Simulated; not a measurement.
# CrKP2S7As, r2SCAN: a self-consistent calculation at fixed positions

Program: an electronic-structure code (development build), plane waves with its own PAW datasets. The cell is a crystal's, with a point defect. It was generated, and needn't be a real material.

## Input

Lengths are in Å, energies in eV and positions fractional. Keys for the starting density, mixing and convergence are left out.

```yaml
crystal:
  lattice:
    - [4.313353, 4.820139, -0.126679]
    - [4.425548, -4.919807, 0.134886]
    - [0.892483, 0.160153, -6.438976]
  atoms:
    - { symbol: Cr, position: [0.523701, 0.509336, 0.987989] }
    - { symbol: K, position: [0.060699, 0.9161, 0.505002] }
    - { symbol: P, position: [0.064263, 0.359064, 0.894449] }
    - { symbol: P, position: [0.660928, 0.944078, 0.066958] }
    - { symbol: S, position: [0.794163, 0.483697, 0.753509] }
    - { symbol: S, position: [0.529947, 0.138278, 0.217209] }
    - { symbol: S, position: [0.494425, 0.863053, 0.800264] }
    - { symbol: S, position: [0.134315, 0.483303, 0.18243] }
    - { symbol: S, position: [0.291513, 0.374808, 0.731242] }
    - { symbol: S, position: [0.651811, 0.644936, 0.283934] }
    - { symbol: S, position: [0.976272, 0.053166, 0.995186] }
    - { symbol: As, position: [0.740321, 0.174326, 0.708411] }
kpoints:
  mp_grid: { grid: [3, 3, 3], shift: [0.0, 0.5, 0.5] }
magnetization:
  spin_polarized: false
scf:
  occupations: { method: fermi_dirac }
  lower_state_search: "off"
hamiltonian:
  pseudopotentials: { kind: paw }
  xc: r2scan
basis:
  ecutwfc: 500
```

## Result

- Free energy: -17646.6343 eV per cell, -1470.5529 eV per atom (its zero depends on the PAW datasets)
- Energy extrapolated to zero smearing: -17646.4646 eV per cell
- Valence electrons: 90
- k-points at the start of the run: 14
- Spin: not polarised

Electrons near each atom are the smooth valence density's integral over a sphere (radii in Å: Cr 1.40, K 1.40, P 1.39, S 1.32, As 1.40). The spheres may overlap, only waves up to 11 Å⁻¹ are summed, and the values aren't ionic charges.

| Atom | Electrons |
|---|---|
| Cr 1 | 13.30 |
| K 2 | 7.81 |
| P 3 | 5.97 |
| P 4 | 5.46 |
| S 5 | 5.68 |
| S 6 | 5.62 |
| S 7 | 5.32 |
| S 8 | 5.28 |
| S 9 | 5.94 |
| S 10 | 5.21 |
| S 11 | 5.62 |
| As 12 | 14.32 |

Long-wave Fourier components of the smooth valence density, as its integral over the cell times exp(-iG·r), in electrons:

| h k l | d, Å | Re | Im |
|---|---|---|---|
| 0 1 0 | 6.564 | -4.02 | -11.5 |
| 0 0 1 | 6.433 | 16.2 | 15.3 |
| 1 0 0 | 6.372 | -9.21 | 16.0 |
| 1 0 1 | 4.870 | -21.8 | 2.86 |
| 1 -1 0 | 4.864 | 4.19 | 8.97 |
| 0 1 1 | 4.760 | -0.68 | -0.64 |
| 0 1 -1 | 4.445 | -25.3 | -3.96 |
| 1 1 0 | 4.327 | 15.3 | 3.22 |
| 1 0 -1 | 4.247 | -3.92 | 0.46 |
| 1 -1 1 | 3.983 | 2.77 | 1.21 |
| 1 1 1 | 3.843 | 0.98 | 7.03 |
| 1 -1 -1 | 3.784 | 13.8 | 17.9 |
| 1 1 -1 | 3.382 | 0.29 | -13.6 |
| 0 2 0 | 3.282 | 13.9 | -2.60 |

This state isn't known to be the ground state.
